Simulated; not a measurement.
# CoMg15O16, PBE +U: a self-consistent calculation at fixed positions

Program: an electronic-structure code (development build), plane waves with its own PAW datasets. The cell is a crystal's, with a point defect. It was generated, and needn't be a real material.

## Input

Lengths are in Å, energies in eV and positions fractional. Keys for the starting density, mixing and convergence are left out.

```yaml
crystal:
  lattice:
    - [-4.26365649, 4.26365649, 4.26365649]
    - [4.26365649, -4.26365649, 4.26365649]
    - [4.26365649, 4.26365649, -4.26365649]
  atoms:
    - { symbol: Co, position: [0.0, 0.0, 0.0], spin: 4.0 }
    - { symbol: Mg, position: [0.0, 0.25, 0.75] }
    - { symbol: Mg, position: [0.0, 0.5, 0.5] }
    - { symbol: Mg, position: [0.0, 0.75, 0.25] }
    - { symbol: Mg, position: [0.25, 0.0, 0.75] }
    - { symbol: Mg, position: [0.25, 0.25, 0.5] }
    - { symbol: Mg, position: [0.25, 0.5, 0.25] }
    - { symbol: Mg, position: [0.25, 0.75, 0.0] }
    - { symbol: Mg, position: [0.5, 0.0, 0.5] }
    - { symbol: Mg, position: [0.5, 0.25, 0.25] }
    - { symbol: Mg, position: [0.5, 0.5, 0.0] }
    - { symbol: Mg, position: [0.5, 0.75, 0.75] }
    - { symbol: Mg, position: [0.75, 0.0, 0.25] }
    - { symbol: Mg, position: [0.75, 0.25, 0.0] }
    - { symbol: Mg, position: [0.75, 0.5, 0.75] }
    - { symbol: Mg, position: [0.75, 0.75, 0.5] }
    - { symbol: O, position: [0.5, 0.5, 0.5] }
    - { symbol: O, position: [0.5, 0.75, 0.25] }
    - { symbol: O, position: [0.5, 0.0, 0.0] }
    - { symbol: O, position: [0.5, 0.25, 0.75] }
    - { symbol: O, position: [0.75, 0.5, 0.25] }
    - { symbol: O, position: [0.75, 0.75, 0.0] }
    - { symbol: O, position: [0.75, 0.0, 0.75] }
    - { symbol: O, position: [0.75, 0.25, 0.5] }
    - { symbol: O, position: [0.0, 0.5, 0.0] }
    - { symbol: O, position: [0.0, 0.75, 0.75] }
    - { symbol: O, position: [0.0, 0.0, 0.5] }
    - { symbol: O, position: [0.0, 0.25, 0.25] }
    - { symbol: O, position: [0.25, 0.5, 0.75] }
    - { symbol: O, position: [0.25, 0.75, 0.5] }
    - { symbol: O, position: [0.25, 0.0, 0.25] }
    - { symbol: O, position: [0.25, 0.25, 0.0] }
kpoints:
  mp_grid: { grid: [3, 3, 3], shift: [0.5, 0.5, 0.5] }
magnetization:
  spin_polarized: true
scf:
  occupations: { method: fermi_dirac }
hamiltonian:
  pseudopotentials: { kind: paw }
  xc: pbe
  hubbard:
    projectors: all-electron-ortho-atomic
    sites: [{ species: Co, l: d, u_eff: 4.14 }]
basis:
  ecutwfc: 420
total_charge: 1
```

## Result

- Free energy: -43111.8273 eV per cell, -1347.2446 eV per atom (its zero depends on the PAW datasets)
- Energy extrapolated to zero smearing: -43111.7385 eV per cell
- Valence electrons: 262
- k-points at the start of the run: 14 (the crystal's symmetry wasn't imposed)
- Spin: collinear

Electrons near each atom are the smooth valence density's integral over a sphere (radii in Å: Co 1.39, Mg 1.40, O 0.95). The spheres may overlap, only waves up to 11 Å⁻¹ are summed, and the values aren't ionic charges. The spin moments are the program's own, from other spheres that don't overlap.

| Atom | Electrons | Spin moment, μB |
|---|---|---|
| Co 1 | 16.39 | 2.35 |
| Mg 2 | 9.55 | 0.00 |
| Mg 3 | 9.53 | 0.00 |
| Mg 4 | 9.55 | 0.00 |
| Mg 5 | 9.55 | 0.00 |
| Mg 6 | 9.55 | 0.00 |
| Mg 7 | 9.55 | 0.00 |
| Mg 8 | 9.55 | 0.00 |
| Mg 9 | 9.53 | 0.00 |
| Mg 10 | 9.55 | 0.00 |
| Mg 11 | 9.53 | 0.00 |
| Mg 12 | 9.55 | 0.00 |
| Mg 13 | 9.55 | 0.00 |
| Mg 14 | 9.55 | 0.00 |
| Mg 15 | 9.55 | 0.00 |
| Mg 16 | 9.55 | 0.00 |
| O 17 | 5.75 | -0.01 |
| O 18 | 5.75 | -0.02 |
| O 19 | 5.75 | 0.00 |
| O 20 | 5.75 | -0.02 |
| O 21 | 5.75 | -0.02 |
| O 22 | 5.72 | -0.04 |
| O 23 | 5.72 | -0.04 |
| O 24 | 5.75 | -0.02 |
| O 25 | 5.75 | 0.00 |
| O 26 | 5.72 | -0.04 |
| O 27 | 5.75 | 0.00 |
| O 28 | 5.72 | -0.04 |
| O 29 | 5.75 | -0.02 |
| O 30 | 5.75 | -0.02 |
| O 31 | 5.72 | -0.04 |
| O 32 | 5.72 | -0.04 |

Eigenvalues of the Hubbard occupation matrices (spin up; spin down):

- Co 1 3d: 0.92 0.92 1.00 1.00 1.00; 0.06 0.17 0.17 0.99 0.99

Long-wave Fourier components of the smooth valence density, as its integral over the cell times exp(-iG·r), in electrons:

| h k l | d, Å | Re | Im |
|---|---|---|---|
| 0 0 1 | 6.030 | 6.49 | 0.00 |
| 0 1 0 | 6.030 | 6.49 | 0.00 |
| 0 1 -1 | 6.030 | 6.48 | 0.00 |
| 1 0 0 | 6.030 | 6.49 | 0.00 |
| 1 0 -1 | 6.030 | 6.48 | 0.00 |
| 1 -1 0 | 6.030 | 6.48 | 0.00 |
| 1 1 -1 | 4.264 | 5.94 | 0.00 |
| 1 -1 1 | 4.264 | 5.94 | 0.00 |
| 1 -1 -1 | 4.264 | 5.94 | 0.00 |
| 0 1 1 | 3.481 | 5.78 | 0.00 |
| 0 1 -2 | 3.481 | 5.75 | 0.00 |
| 1 0 1 | 3.481 | 5.78 | 0.00 |
| 1 0 -2 | 3.481 | 5.75 | 0.00 |
| 1 -2 0 | 3.481 | 5.75 | 0.00 |

This state isn't known to be the ground state.
